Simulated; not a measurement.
# Ni6Sn2, PBE: a self-consistent calculation at fixed positions

Program: an electronic-structure code (development build), plane waves with its own PAW datasets. The cell is a known structure type with other elements put in, then strained and with its atoms displaced. It was generated, and needn't be a real material.

## Input

Lengths are in Å, energies in eV and positions fractional. Keys for the starting density, mixing and convergence are left out.

```yaml
crystal:
  lattice:
    - [5.36737, -0.088258, 0.03024]
    - [-2.760119, 4.745906, 0.075923]
    - [0.0247, 0.085867, 4.563088]
  atoms:
    - { symbol: Ni, position: [0.75859, 0.66401, 0.22623] }
    - { symbol: Ni, position: [0.166465, 0.807662, 0.733891] }
    - { symbol: Ni, position: [0.338813, 0.165545, 0.248005] }
    - { symbol: Ni, position: [0.170462, 0.319048, 0.76924] }
    - { symbol: Ni, position: [0.900651, 0.18872, 0.276896] }
    - { symbol: Ni, position: [0.706554, 0.816453, 0.730624] }
    - { symbol: Sn, position: [0.333894, 0.643956, 0.230018] }
    - { symbol: Sn, position: [0.624578, 0.329659, 0.745108] }
kpoints:
  mp_grid: { grid: [4, 4, 4], shift: [0.0, 0.5, 0.0] }
magnetization:
  spin_polarized: false
scf:
  occupations: { method: fermi_dirac, width: 0.0162 }
  lower_state_search: "off"
hamiltonian:
  pseudopotentials: { kind: paw }
  xc: pbe
basis:
  ecutwfc: 420
```

## Result

- Free energy: -47085.9513 eV per cell, -5885.7439 eV per atom (its zero depends on the PAW datasets)
- Energy extrapolated to zero smearing: -47085.9498 eV per cell
- Valence electrons: 136
- k-points at the start of the run: 32
- Spin: not polarised

Electrons near each atom are the smooth valence density's integral over a sphere (radii in Å: Ni 1.38, Sn 1.40). The spheres may overlap, only waves up to 11 Å⁻¹ are summed, and the values aren't ionic charges.

| Atom | Electrons |
|---|---|
| Ni 1 | 17.85 |
| Ni 2 | 17.51 |
| Ni 3 | 17.66 |
| Ni 4 | 17.72 |
| Ni 5 | 17.66 |
| Ni 6 | 17.67 |
| Sn 7 | 12.56 |
| Sn 8 | 12.47 |

Long-wave Fourier components of the smooth valence density, as its integral over the cell times exp(-iG·r), in electrons:

| h k l | d, Å | Re | Im |
|---|---|---|---|
| 1 -1 0 | 4.726 | 21.5 | 2.72 |
| 0 1 0 | 4.697 | -0.70 | -0.82 |
| 1 0 0 | 4.594 | 3.53 | -2.45 |
| 0 0 1 | 4.560 | -0.70 | 0.16 |
| 0 1 1 | 3.337 | -16.4 | 1.29 |
| 1 -1 -1 | 3.296 | 2.31 | 2.84 |
| 1 0 1 | 3.284 | 5.79 | 1.12 |
| 1 -1 1 | 3.268 | 2.99 | -4.81 |
| 0 1 -1 | 3.211 | 7.65 | -0.27 |
| 1 0 -1 | 3.190 | -9.24 | -6.05 |
| 1 -2 0 | 2.744 | -10.6 | -3.89 |
| 2 -1 0 | 2.683 | -11.7 | 29.7 |
| 1 1 0 | 2.667 | -11.9 | -6.36 |
| 1 -2 -1 | 2.381 | 7.52 | 0.96 |

This state isn't known to be the ground state.
